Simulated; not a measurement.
# Pb2Mo2F8, RPBE: a self-consistent calculation at fixed positions

Program: an electronic-structure code (development build), plane waves with its own PAW datasets. The cell is a known structure type with other elements put in, at an estimated volume. It was generated, and needn't be a real material.

## Input

Lengths are in Å, energies in eV and positions fractional. Keys for the starting density, mixing and convergence are left out.

```yaml
crystal:
  lattice:
    - [0.0, 5.70669792, 0.0]
    - [5.70669792, 0.0, 0.0]
    - [2.85334846, 2.85334846, -6.35728659]
  atoms:
    - { symbol: Pb, position: [0.625, 0.875, 0.25] }
    - { symbol: Pb, position: [0.375, 0.125, 0.75] }
    - { symbol: Mo, position: [0.875, 0.625, 0.75] }
    - { symbol: Mo, position: [0.125, 0.375, 0.25] }
    - { symbol: F, position: [0.6581, 0.3095, 0.9118] }
    - { symbol: F, position: [0.8095, 0.4301, 0.4118] }
    - { symbol: F, position: [0.9301, 0.7787, 0.9118] }
    - { symbol: F, position: [0.2787, 0.1581, 0.4118] }
    - { symbol: F, position: [0.3419, 0.6905, 0.0882] }
    - { symbol: F, position: [0.1905, 0.5699, 0.5882] }
    - { symbol: F, position: [0.0699, 0.2213, 0.0882] }
    - { symbol: F, position: [0.7213, 0.8419, 0.5882] }
kpoints:
  mp_grid: { grid: [4, 4, 3], shift: [0.5, 0.5, 0.5] }
magnetization:
  spin_polarized: false
scf:
  occupations: { method: methfessel_paxton, width: 0.1202 }
  lower_state_search: "off"
hamiltonian:
  pseudopotentials: { kind: paw }
  xc: rpbe
basis:
  ecutwfc: 420
```

## Result

- Free energy: -40246.3626 eV per cell, -3353.8635 eV per atom (its zero depends on the PAW datasets)
- Energy extrapolated to zero smearing: -40246.3550 eV per cell
- Valence electrons: 112
- k-points at the start of the run: 24
- Spin: not polarised

Electrons near each atom are the smooth valence density's integral over a sphere (radii in Å: Pb 1.40, Mo 1.40, F 0.96). The spheres may overlap, only waves up to 11 Å⁻¹ are summed, and the values aren't ionic charges.

| Atom | Electrons |
|---|---|
| Pb 1 | 11.80 |
| Pb 2 | 11.80 |
| Mo 3 | 13.66 |
| Mo 4 | 13.66 |
| F 5 | 6.76 |
| F 6 | 6.76 |
| F 7 | 6.76 |
| F 8 | 6.76 |
| F 9 | 6.76 |
| F 10 | 6.76 |
| F 11 | 6.76 |
| F 12 | 6.76 |

Long-wave Fourier components of the smooth valence density, as its integral over the cell times exp(-iG·r), in electrons:

| h k l | d, Å | Re | Im |
|---|---|---|---|
| 0 1 0 | 5.206 | -7.25 | 0.00 |
| 0 1 1 | 5.206 | -7.25 | 0.00 |
| 1 0 0 | 5.206 | 7.25 | 0.00 |
| 1 0 1 | 5.206 | -7.25 | 0.00 |
| 1 1 0 | 3.407 | -35.5 | 0.00 |
| 1 1 2 | 3.407 | 35.5 | 0.00 |
| 1 -1 1 | 3.407 | 35.5 | 0.00 |
| 1 -1 -1 | 3.407 | -35.5 | 0.00 |
| 0 1 2 | 3.402 | 10.1 | 0.00 |
| 1 0 2 | 3.402 | -10.1 | 0.00 |
| 0 1 -1 | 3.402 | 10.1 | 0.00 |
| 1 0 -1 | 3.402 | 10.1 | 0.00 |
| 0 0 2 | 3.179 | -12.0 | 0.00 |
| 0 2 1 | 2.853 | 5.27 | 0.00 |

This state isn't known to be the ground state.
